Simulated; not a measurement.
# Ge2Si4O10, a composed functional: a self-consistent calculation at fixed positions

Program: an electronic-structure code (development build), plane waves with its own PAW datasets. The cell is a known structure type with other elements put in, then strained and with its atoms displaced. It was generated, and needn't be a real material.

## Input

Lengths are in Å, energies in eV and positions fractional. Keys for the starting density, mixing and convergence are left out.

```yaml
crystal:
  lattice:
    - [3.323689, 4.229343, -0.088571]
    - [3.36558, -4.261846, -0.008864]
    - [2.971635, 0.044534, -6.326262]
  atoms:
    - { symbol: Ge, position: [0.314328, 0.658636, 0.761495] }
    - { symbol: Ge, position: [0.699204, 0.317554, 0.233036] }
    - { symbol: Si, position: [0.014137, 0.998013, 0.014849] }
    - { symbol: Si, position: [0.986037, 0.983508, 0.519352] }
    - { symbol: Si, position: [0.361155, 0.71058, 0.236464] }
    - { symbol: Si, position: [0.677773, 0.322672, 0.727976] }
    - { symbol: O, position: [0.077407, 0.929086, 0.734777] }
    - { symbol: O, position: [0.968045, 0.087034, 0.243198] }
    - { symbol: O, position: [0.34702, 0.26535, 0.916812] }
    - { symbol: O, position: [0.757946, 0.652491, 0.591611] }
    - { symbol: O, position: [0.643748, 0.771336, 0.085035] }
    - { symbol: O, position: [0.259651, 0.376129, 0.391953] }
    - { symbol: O, position: [0.333141, 0.887104, 0.396427] }
    - { symbol: O, position: [0.116162, 0.70384, 0.106415] }
    - { symbol: O, position: [0.689782, 0.129462, 0.60543] }
    - { symbol: O, position: [0.89084, 0.321313, 0.890319] }
kpoints:
  mp_grid: { grid: [4, 4, 3], shift: [0.0, 0.5, 0.5] }
magnetization:
  spin_polarized: false
scf:
  occupations: { method: fermi_dirac, width: 0.094 }
  lower_state_search: "off"
hamiltonian:
  pseudopotentials: { kind: paw }
  xc: { exchange: { rpbe: 0.59, pbe: 0.41 }, correlation: pbe }
basis:
  ecutwfc: 420
```

## Result

- Free energy: -16838.1665 eV per cell, -1052.3854 eV per atom (its zero depends on the PAW datasets)
- Energy extrapolated to zero smearing: -16838.1665 eV per cell
- Valence electrons: 104
- k-points at the start of the run: 24
- Spin: not polarised

Electrons near each atom are the smooth valence density's integral over a sphere (radii in Å: Ge 1.40, Si 1.40, O 0.95). The spheres may overlap, only waves up to 11 Å⁻¹ are summed, and the values aren't ionic charges.

| Atom | Electrons |
|---|---|
| Ge 1 | 12.56 |
| Ge 2 | 12.50 |
| Si 3 | 4.84 |
| Si 4 | 4.94 |
| Si 5 | 6.92 |
| Si 6 | 6.29 |
| O 7 | 5.81 |
| O 8 | 5.82 |
| O 9 | 5.80 |
| O 10 | 5.87 |
| O 11 | 5.96 |
| O 12 | 5.74 |
| O 13 | 5.79 |
| O 14 | 5.78 |
| O 15 | 5.91 |
| O 16 | 5.70 |

Long-wave Fourier components of the smooth valence density, as its integral over the cell times exp(-iG·r), in electrons:

| h k l | d, Å | Re | Im |
|---|---|---|---|
| 0 0 1 | 6.282 | 2.19 | -0.38 |
| 0 1 0 | 4.946 | -1.64 | -0.37 |
| 1 0 0 | 4.868 | 0.78 | -0.96 |
| 1 0 1 | 4.788 | 12.9 | -0.75 |
| 0 1 1 | 4.783 | -14.5 | -2.89 |
| 1 -1 0 | 4.245 | -8.64 | 2.06 |
| 1 -1 1 | 3.548 | -4.56 | 1.97 |
| 1 -1 -1 | 3.487 | 4.28 | -0.16 |
| 0 1 -1 | 3.357 | 5.83 | 1.11 |
| 1 1 1 | 3.341 | -2.90 | 0.20 |
| 1 0 -1 | 3.306 | -5.89 | -0.55 |
| 1 0 2 | 3.232 | 19.9 | -0.50 |
| 0 1 2 | 3.207 | 17.2 | -1.51 |
| 0 0 2 | 3.141 | -17.0 | -2.60 |

This state isn't known to be the ground state.
